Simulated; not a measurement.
# Ni8Ti8Sb8, a composed functional: a self-consistent calculation at fixed positions

Program: an electronic-structure code (development build), plane waves with its own PAW datasets. The cell is a crystal's, with a point defect. It was generated, and needn't be a real material.

## Input

Lengths are in Å, energies in eV and positions fractional. Keys for the starting density, mixing and convergence are left out.

```yaml
crystal:
  lattice:
    - [-5.927934, -0.023628, 0.021072]
    - [-2.971947, 5.942078, 8.997304]
    - [2.998131, 5.938494, -2.987984]
  atoms:
    - { symbol: Ni, position: [0.943597, 0.002262, 0.021946] }
    - { symbol: Ni, position: [0.529943, 0.483741, 0.498607] }
    - { symbol: Ni, position: [0.755344, 0.747145, 0.214779] }
    - { symbol: Ni, position: [0.610148, 0.132492, 0.344665] }
    - { symbol: Ni, position: [0.263339, 0.234788, 0.740463] }
    - { symbol: Ni, position: [0.910603, 0.392575, 0.109686] }
    - { symbol: Ni, position: [0.150741, 0.642039, 0.881113] }
    - { symbol: Ni, position: [0.377912, 0.909868, 0.633899] }
    - { symbol: Ti, position: [0.702376, 0.171875, 0.086221] }
    - { symbol: Ti, position: [0.222509, 0.68098, 0.596145] }
    - { symbol: Ti, position: [0.428455, 0.929159, 0.304989] }
    - { symbol: Ti, position: [0.263754, 0.33674, 0.459149] }
    - { symbol: Ti, position: [0.977631, 0.449898, 0.799201] }
    - { symbol: Sb, position: [0.520667, 0.560225, 0.210426] }
    - { symbol: Ti, position: [0.85363, 0.781895, 0.955561] }
    - { symbol: Ti, position: [0.058825, 0.072557, 0.704557] }
    - { symbol: Sb, position: [0.068062, 0.551209, 0.192486] }
    - { symbol: Sb, position: [0.86998, 0.952379, 0.298791] }
    - { symbol: Sb, position: [0.586577, 0.065694, 0.683941] }
    - { symbol: Sb, position: [0.191767, 0.187443, 0.124135] }
    - { symbol: Ti, position: [0.804371, 0.322554, 0.434226] }
    - { symbol: Sb, position: [0.413164, 0.457518, 0.78339] }
    - { symbol: Sb, position: [0.654274, 0.705664, 0.549185] }
    - { symbol: Sb, position: [0.313881, 0.81324, 0.940596] }
kpoints:
  mp_grid: { grid: [4, 2, 3], shift: [0.0, 0.5, 0.0] }
magnetization:
  spin_polarized: false
scf:
  occupations: { method: gaussian, width: 0.0339 }
  lower_state_search: "off"
hamiltonian:
  pseudopotentials: { kind: paw }
  xc:
    exchange: { pbe: { weight: 1.0, kappa: 0.924, mu: 0.2047 } }
    correlation: lda
basis:
  ecutwfc: 420
```

## Result

- Free energy: -119328.5703 eV per cell, -4972.0238 eV per atom (its zero depends on the PAW datasets)
- Energy extrapolated to zero smearing: -119328.5626 eV per cell
- Valence electrons: 360
- k-points at the start of the run: 12
- Spin: not polarised

Electrons near each atom are the smooth valence density's integral over a sphere (radii in Å: Ni 1.38, Ti 1.40, Sb 1.40). The spheres may overlap, only waves up to 11 Å⁻¹ are summed, and the values aren't ionic charges.

| Atom | Electrons |
|---|---|
| Ni 1 | 18.21 |
| Ni 2 | 18.39 |
| Ni 3 | 18.08 |
| Ni 4 | 18.44 |
| Ni 5 | 17.97 |
| Ni 6 | 18.20 |
| Ni 7 | 18.43 |
| Ni 8 | 17.97 |
| Ti 9 | 11.19 |
| Ti 10 | 10.96 |
| Ti 11 | 10.98 |
| Ti 12 | 11.15 |
| Ti 13 | 10.94 |
| Sb 14 | 13.52 |
| Ti 15 | 11.12 |
| Ti 16 | 10.88 |
| Sb 17 | 13.66 |
| Sb 18 | 13.55 |
| Sb 19 | 13.50 |
| Sb 20 | 13.46 |
| Ti 21 | 11.03 |
| Sb 22 | 13.50 |
| Sb 23 | 13.35 |
| Sb 24 | 13.48 |

Long-wave Fourier components of the smooth valence density, as its integral over the cell times exp(-iG·r), in electrons:

| h k l | d, Å | Re | Im |
|---|---|---|---|
| 0 1 0 | 10.703 | -1.80 | 3.08 |
| 0 0 1 | 6.585 | 4.80 | -9.05 |
| 0 1 1 | 5.933 | -0.03 | 11.1 |
| 0 2 0 | 5.352 | 14.2 | -9.96 |
| 0 1 -1 | 5.332 | 6.11 | 13.3 |
| 1 0 -1 | 5.320 | 1.81 | 5.58 |
| 1 1 0 | 5.286 | -7.23 | 9.98 |
| 1 1 -1 | 5.203 | 0.13 | 6.05 |
| 1 0 0 | 5.159 | -5.96 | -3.26 |
| 1 -1 -1 | 4.420 | -13.3 | 11.2 |
| 0 2 1 | 4.419 | -8.96 | -10.9 |
| 1 2 0 | 4.408 | -3.16 | 11.7 |
| 1 2 -1 | 4.226 | -0.72 | 15.2 |
| 1 -1 0 | 4.196 | -1.24 | 17.7 |

This state isn't known to be the ground state.
